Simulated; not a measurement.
# SiO6H6, PBE: a self-consistent calculation at fixed positions

Program: an electronic-structure code (development build), plane waves with its own PAW datasets. The system is an isolated atom, molecule or cluster in a periodic box.

## Input

Lengths are in Å, energies in eV and positions fractional. Keys for the starting density, mixing and convergence are left out.

```yaml
crystal:
  lattice:
    - [14.204668, 0.0, 0.0]
    - [0.0, 14.829047, 0.0]
    - [0.0, 0.0, 14.530379]
  atoms:
    - { symbol: Si, position: [0.487543671, 0.518823998, 0.540300267] }
    - { symbol: O, position: [0.403770682, 0.427693602, 0.578187464] }
    - { symbol: H, position: [0.400615616, 0.371575391, 0.542235135] }
    - { symbol: O, position: [0.387908322, 0.553004586, 0.445725928] }
    - { symbol: H, position: [0.391345764, 0.527181307, 0.387697247] }
    - { symbol: O, position: [0.566138391, 0.597175419, 0.48621797] }
    - { symbol: H, position: [0.603763757, 0.579914999, 0.440403021] }
    - { symbol: O, position: [0.577466591, 0.465653937, 0.615878525] }
    - { symbol: H, position: [0.612091678, 0.428917004, 0.588700095] }
    - { symbol: O, position: [0.525918588, 0.440121984, 0.44596126] }
    - { symbol: H, position: [0.499174743, 0.437940506, 0.379213009] }
    - { symbol: O, position: [0.442406214, 0.596243952, 0.620786991] }
    - { symbol: H, position: [0.390669904, 0.628424609, 0.592860782] }
kpoints:
  mp_grid: { grid: [1, 1, 1], shift: [0.0, 0.0, 0.0] }
magnetization:
  spin_polarized: false
scf:
  occupations: { method: fermi_dirac }
  lower_state_search: "off"
hamiltonian:
  pseudopotentials: { kind: paw }
  xc: pbe
basis:
  ecutwfc: 420
```

## Result

- Free energy: -4131.2559 eV per cell, -317.7889 eV per atom (its zero depends on the PAW datasets)
- Energy extrapolated to zero smearing: -4131.0899 eV per cell
- Valence electrons: 46
- k-points at the start of the run: 1
- Spin: not polarised

Electrons near each atom are the smooth valence density's integral over a sphere (radii in Å: Si 1.40, O 0.95, H 0.66). The spheres may overlap, only waves up to 11 Å⁻¹ are summed, and the values aren't ionic charges.

| Atom | Electrons |
|---|---|
| Si 1 | 5.19 |
| O 2 | 5.71 |
| H 3 | 1.00 |
| O 4 | 5.73 |
| H 5 | 1.16 |
| O 6 | 5.87 |
| H 7 | 1.26 |
| O 8 | 5.89 |
| H 9 | 1.47 |
| O 10 | 5.72 |
| H 11 | 0.87 |
| O 12 | 5.84 |
| H 13 | 1.05 |

Long-wave Fourier components of the smooth valence density, as its integral over the cell times exp(-iG·r), in electrons:

| h k l | d, Å | Re | Im |
|---|---|---|---|
| 0 1 0 | 14.829 | -40.6 | 3.10 |
| 0 0 1 | 14.530 | -39.5 | 7.24 |
| 1 0 0 | 14.205 | -39.9 | -4.04 |
| 0 1 1 | 10.379 | 34.8 | -8.90 |
| 0 1 -1 | 10.379 | 35.0 | 3.47 |
| 1 1 0 | 10.258 | 36.0 | 0.79 |
| 1 -1 0 | 10.258 | 34.6 | 6.07 |
| 1 0 1 | 10.157 | 34.8 | -2.92 |
| 1 0 -1 | 10.157 | 33.8 | 9.74 |
| 1 1 1 | 8.380 | -30.0 | 5.00 |
| 1 1 -1 | 8.380 | -31.0 | -6.40 |
| 1 -1 1 | 8.380 | -30.6 | -0.15 |
| 1 -1 -1 | 8.380 | -29.6 | -10.4 |
| 0 2 0 | 7.415 | 26.9 | -4.04 |

This state isn't known to be the ground state.
